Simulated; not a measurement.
# CaAu6Pd, a composed functional: a self-consistent calculation at fixed positions

Program: an electronic-structure code (development build), plane waves with its own PAW datasets. The cell is a known structure type with other elements put in, at an estimated volume. It was generated, and needn't be a real material.

## Input

Lengths are in Å, energies in eV and positions fractional. Keys for the starting density, mixing and convergence are left out.

```yaml
crystal:
  lattice:
    - [2.902977, 5.028102, 0.0]
    - [-2.902977, 5.028102, 0.0]
    - [-2.902977, 1.67603, 5.440515]
  atoms:
    - { symbol: Ca, position: [0.5, 0.0, 0.5] }
    - { symbol: Au, position: [0.249, 0.846, 0.79] }
    - { symbol: Au, position: [0.905, 0.459, 0.79] }
    - { symbol: Au, position: [0.636, 0.115, 0.79] }
    - { symbol: Au, position: [0.751, 0.154, 0.21] }
    - { symbol: Au, position: [0.095, 0.541, 0.21] }
    - { symbol: Au, position: [0.364, 0.885, 0.21] }
    - { symbol: Pd, position: [0.0, 0.0, 0.0] }
kpoints:
  mp_grid: { grid: [4, 4, 4], shift: [0.0, 0.0, 0.5] }
magnetization:
  spin_polarized: false
scf:
  occupations: { method: gaussian, width: 0.107 }
  lower_state_search: "off"
hamiltonian:
  pseudopotentials: { kind: paw }
  xc: { exchange: r2scan, correlation: pbe }
basis:
  ecutwfc: 500
```

## Result

- Free energy: -87759.1406 eV per cell, -10969.8926 eV per atom (its zero depends on the PAW datasets)
- Energy extrapolated to zero smearing: -87759.1372 eV per cell
- Valence electrons: 142
- k-points at the start of the run: 12
- Spin: not polarised

Electrons near each atom are the smooth valence density's integral over a sphere (radii in Å: Ca 1.40, Au 1.40, Pd 1.40). The spheres may overlap, only waves up to 11 Å⁻¹ are summed, and the values aren't ionic charges.

| Atom | Electrons |
|---|---|
| Ca 1 | 9.37 |
| Au 2 | 18.29 |
| Au 3 | 18.29 |
| Au 4 | 18.29 |
| Au 5 | 18.29 |
| Au 6 | 18.29 |
| Au 7 | 18.29 |
| Pd 8 | 20.45 |

Long-wave Fourier components of the smooth valence density, as its integral over the cell times exp(-iG·r), in electrons:

| h k l | d, Å | Re | Im |
|---|---|---|---|
| 0 0 1 | 5.441 | 31.7 | 0.00 |
| 1 0 0 | 4.805 | 12.9 | 0.00 |
| 0 1 1 | 4.805 | 12.9 | 0.00 |
| 1 1 0 | 4.805 | 12.9 | 0.00 |
| 0 1 0 | 4.281 | 31.9 | 0.00 |
| 1 0 -1 | 4.281 | 31.9 | 0.00 |
| 1 1 1 | 4.281 | 31.9 | 0.00 |
| 1 0 1 | 3.168 | 11.3 | 0.00 |
| 1 1 -1 | 3.168 | 11.3 | 0.00 |
| 0 1 2 | 3.168 | 11.3 | 0.00 |
| 1 -1 -1 | 2.903 | -15.8 | 0.00 |
| 2 1 0 | 2.903 | -15.8 | 0.00 |
| 1 2 1 | 2.903 | -15.8 | 0.00 |
| 0 1 -1 | 2.738 | 5.50 | 0.00 |

This state isn't known to be the ground state.
